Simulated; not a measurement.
# Pb2Te2Br, revPBE: a self-consistent calculation at fixed positions

Program: an electronic-structure code (development build), plane waves with its own PAW datasets. The cell is a known structure type with other elements put in, then strained and with its atoms displaced. It was generated, and needn't be a real material.

## Input

Lengths are in Å, energies in eV and positions fractional. Keys for the starting density, mixing and convergence are left out.

```yaml
crystal:
  lattice:
    - [0.010652, 4.437405, -0.032106]
    - [4.385851, 0.010652, -0.035318]
    - [2.256965, 2.277401, -7.416505]
  atoms:
    - { symbol: Pb, position: [0.179936, 0.175443, 0.698594] }
    - { symbol: Pb, position: [0.845479, 0.811982, 0.289889] }
    - { symbol: Te, position: [0.730026, 0.286496, 0.498601] }
    - { symbol: Te, position: [0.255705, 0.717188, 0.475746] }
    - { symbol: Br, position: [0.465297, 0.528531, 0.98668] }
kpoints:
  mp_grid: { grid: [4, 4, 3], shift: [0.0, 0.5, 0.5] }
magnetization:
  spin_polarized: false
scf:
  occupations: { method: fermi_dirac }
  lower_state_search: "off"
hamiltonian:
  pseudopotentials: { kind: paw }
  xc: revpbe
basis:
  ecutwfc: 420
```

## Result

- Free energy: -40587.6266 eV per cell, -8117.5253 eV per atom (its zero depends on the PAW datasets)
- Energy extrapolated to zero smearing: -40587.6093 eV per cell
- Valence electrons: 67
- k-points at the start of the run: 24
- Spin: not polarised

Electrons near each atom are the smooth valence density's integral over a sphere (radii in Å: Pb 1.40, Te 1.40, Br 1.40). The spheres may overlap, only waves up to 11 Å⁻¹ are summed, and the values aren't ionic charges.

| Atom | Electrons |
|---|---|
| Pb 1 | 12.38 |
| Pb 2 | 12.48 |
| Te 3 | 14.71 |
| Te 4 | 14.63 |
| Br 5 | 6.01 |

Long-wave Fourier components of the smooth valence density, as its integral over the cell times exp(-iG·r), in electrons:

| h k l | d, Å | Re | Im |
|---|---|---|---|
| 0 0 1 | 7.381 | -29.3 | -2.05 |
| 1 0 1 | 4.266 | 9.48 | -1.94 |
| 1 0 0 | 4.232 | 3.40 | -1.84 |
| 0 1 1 | 4.222 | 17.0 | 2.02 |
| 0 1 0 | 4.186 | -1.43 | 1.20 |
| 0 0 2 | 3.691 | 10.5 | 3.07 |
| 1 0 2 | 3.319 | -16.6 | -0.95 |
| 0 1 2 | 3.300 | -24.4 | -2.60 |
| 1 0 -1 | 3.272 | -15.9 | 1.27 |
| 0 1 -1 | 3.248 | -16.2 | 0.55 |
| 1 1 1 | 3.126 | -1.14 | -1.84 |
| 1 -1 0 | 3.112 | -0.34 | -1.68 |
| 1 1 2 | 2.901 | 20.5 | 3.96 |
| 1 -1 -1 | 2.869 | 16.6 | 0.85 |

This state isn't known to be the ground state.
